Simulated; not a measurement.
# Mn2Tm2Ge2, PBE: a self-consistent calculation at fixed positions

Program: an electronic-structure code (development build), plane waves with its own PAW datasets. The cell is a known structure type with other elements put in, then strained and with its atoms displaced. It was generated, and needn't be a real material.

## Input

Lengths are in Å, energies in eV and positions fractional. Keys for the starting density, mixing and convergence are left out.

```yaml
crystal:
  lattice:
    - [4.057516, -0.051357, -0.065125]
    - [-0.051357, 4.074346, 0.105281]
    - [-0.111304, 0.179935, 7.29407]
  atoms:
    - { symbol: Mn, position: [0.002807, 0.01609, 0.983435] }
    - { symbol: Mn, position: [0.472434, 0.474125, 0.99636] }
    - { symbol: Tm, position: [0.456415, 0.990048, 0.682551] }
    - { symbol: Tm, position: [0.023256, 0.488439, 0.320852] }
    - { symbol: Ge, position: [0.414692, 0.020565, 0.183293] }
    - { symbol: Ge, position: [0.971383, 0.475336, 0.820855] }
kpoints:
  mp_grid: { grid: [5, 5, 3], shift: [0.5, 0.0, 0.0] }
magnetization:
  spin_polarized: false
scf:
  occupations: { method: fermi_dirac }
  lower_state_search: "off"
hamiltonian:
  pseudopotentials: { kind: paw }
  xc: pbe
basis:
  ecutwfc: 420
```

## Result

- Free energy: -42210.9702 eV per cell, -7035.1617 eV per atom (its zero depends on the PAW datasets)
- Energy extrapolated to zero smearing: -42210.5018 eV per cell
- Valence electrons: 104
- k-points at the start of the run: 38
- Spin: not polarised

Electrons near each atom are the smooth valence density's integral over a sphere (radii in Å: Mn 1.40, Tm 1.40, Ge 1.40). The spheres may overlap, only waves up to 11 Å⁻¹ are summed, and the values aren't ionic charges.

| Atom | Electrons |
|---|---|
| Mn 1 | 14.98 |
| Mn 2 | 14.81 |
| Tm 3 | 20.89 |
| Tm 4 | 20.88 |
| Ge 5 | 13.41 |
| Ge 6 | 13.47 |

Long-wave Fourier components of the smooth valence density, as its integral over the cell times exp(-iG·r), in electrons:

| h k l | d, Å | Re | Im |
|---|---|---|---|
| 0 0 1 | 7.284 | 21.1 | 1.83 |
| 0 1 0 | 4.070 | 0.17 | -6.60 |
| 1 0 0 | 4.055 | 2.06 | -13.7 |
| 0 0 2 | 3.642 | -13.7 | 3.79 |
| 0 1 1 | 3.631 | -1.60 | 8.88 |
| 1 0 -1 | 3.590 | 5.06 | 11.2 |
| 1 0 1 | 3.498 | -4.24 | -12.3 |
| 0 1 -1 | 3.480 | 1.83 | -17.1 |
| 1 -1 0 | 2.908 | -26.9 | -5.09 |
| 1 1 0 | 2.838 | -27.6 | -8.64 |
| 0 1 2 | 2.784 | 1.07 | -36.1 |
| 1 -1 -1 | 2.756 | 24.4 | -0.99 |
| 1 0 -2 | 2.752 | 5.75 | -32.5 |
| 1 0 2 | 2.670 | -6.11 | 40.2 |

This state isn't known to be the ground state.
